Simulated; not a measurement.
# Ba2CaMoO6, PBE with spin-orbit coupling: a self-consistent calculation at fixed positions

Program: an electronic-structure code (development build), plane waves with its own PAW datasets. The cell matches entry 1563078 of the Crystallography Open Database, at 0.982 times its volume per atom.

## Input

Lengths are in Å, energies in eV and positions fractional. Keys for the starting density, mixing and convergence are left out.

```yaml
crystal:
  lattice:
    - [0.0, 4.165192, 4.165192]
    - [4.165192, 0.0, 4.165192]
    - [4.165192, 4.165192, 0.0]
  atoms:
    - { symbol: Ba, position: [0.25, 0.25, 0.25] }
    - { symbol: Ba, position: [0.75, 0.75, 0.75] }
    - { symbol: Ca, position: [0.0, 0.0, 0.0] }
    - { symbol: Mo, position: [0.5, 0.5, 0.5] }
    - { symbol: O, position: [0.72814, 0.27186, 0.27186] }
    - { symbol: O, position: [0.27186, 0.72814, 0.27186] }
    - { symbol: O, position: [0.27186, 0.72814, 0.72814] }
    - { symbol: O, position: [0.72814, 0.27186, 0.72814] }
    - { symbol: O, position: [0.27186, 0.27186, 0.72814] }
    - { symbol: O, position: [0.72814, 0.72814, 0.27186] }
kpoints:
  mp_grid: { grid: [4, 4, 4], shift: [0.0, 0.0, 0.0] }
magnetization:
  noncollinear: true
  spin_orbit: true
scf:
  occupations: { method: fermi_dirac }
hamiltonian:
  pseudopotentials: { kind: paw_fr }
  xc: pbe
basis:
  ecutwfc: 420
```

## Result

- Free energy: -22099.2672 eV per cell, -2209.9267 eV per atom (its zero depends on the PAW datasets)
- Energy extrapolated to zero smearing: -22099.2672 eV per cell
- Valence electrons: 80
- k-points at the start of the run: 8
- Spin: spinor wavefunctions, with every site's spin moment under 0.01 μB

Electrons near each atom are the smooth valence density's integral over a sphere (radii in Å: Ba 1.40, Ca 1.40, Mo 1.40, O 0.95). The spheres may overlap, only waves up to 11 Å⁻¹ are summed, and the values aren't ionic charges.

| Atom | Electrons |
|---|---|
| Ba 1 | 7.37 |
| Ba 2 | 7.37 |
| Ca 3 | 8.85 |
| Mo 4 | 13.98 |
| O 5 | 5.73 |
| O 6 | 5.73 |
| O 7 | 5.73 |
| O 8 | 5.73 |
| O 9 | 5.73 |
| O 10 | 5.73 |

Long-wave Fourier components of the smooth valence density, as its integral over the cell times exp(-iG·r), in electrons:

| h k l | d, Å | Re | Im |
|---|---|---|---|
| 0 0 1 | 4.809 | -7.37 | 0.00 |
| 0 1 0 | 4.809 | -7.37 | 0.00 |
| 1 0 0 | 4.809 | -7.37 | 0.00 |
| 1 1 1 | 4.809 | -7.37 | 0.00 |
| 0 1 1 | 4.165 | 16.9 | 0.00 |
| 1 0 1 | 4.165 | 16.9 | 0.00 |
| 1 1 0 | 4.165 | 16.9 | 0.00 |
| 0 1 -1 | 2.945 | 11.3 | 0.00 |
| 1 0 -1 | 2.945 | 11.3 | 0.00 |
| 1 1 2 | 2.945 | 11.3 | 0.00 |
| 1 2 1 | 2.945 | 11.3 | 0.00 |
| 1 -1 0 | 2.945 | 11.3 | 0.00 |
| 2 1 1 | 2.945 | 11.3 | 0.00 |
| 0 1 2 | 2.512 | -0.26 | 0.00 |

This state isn't known to be the ground state.
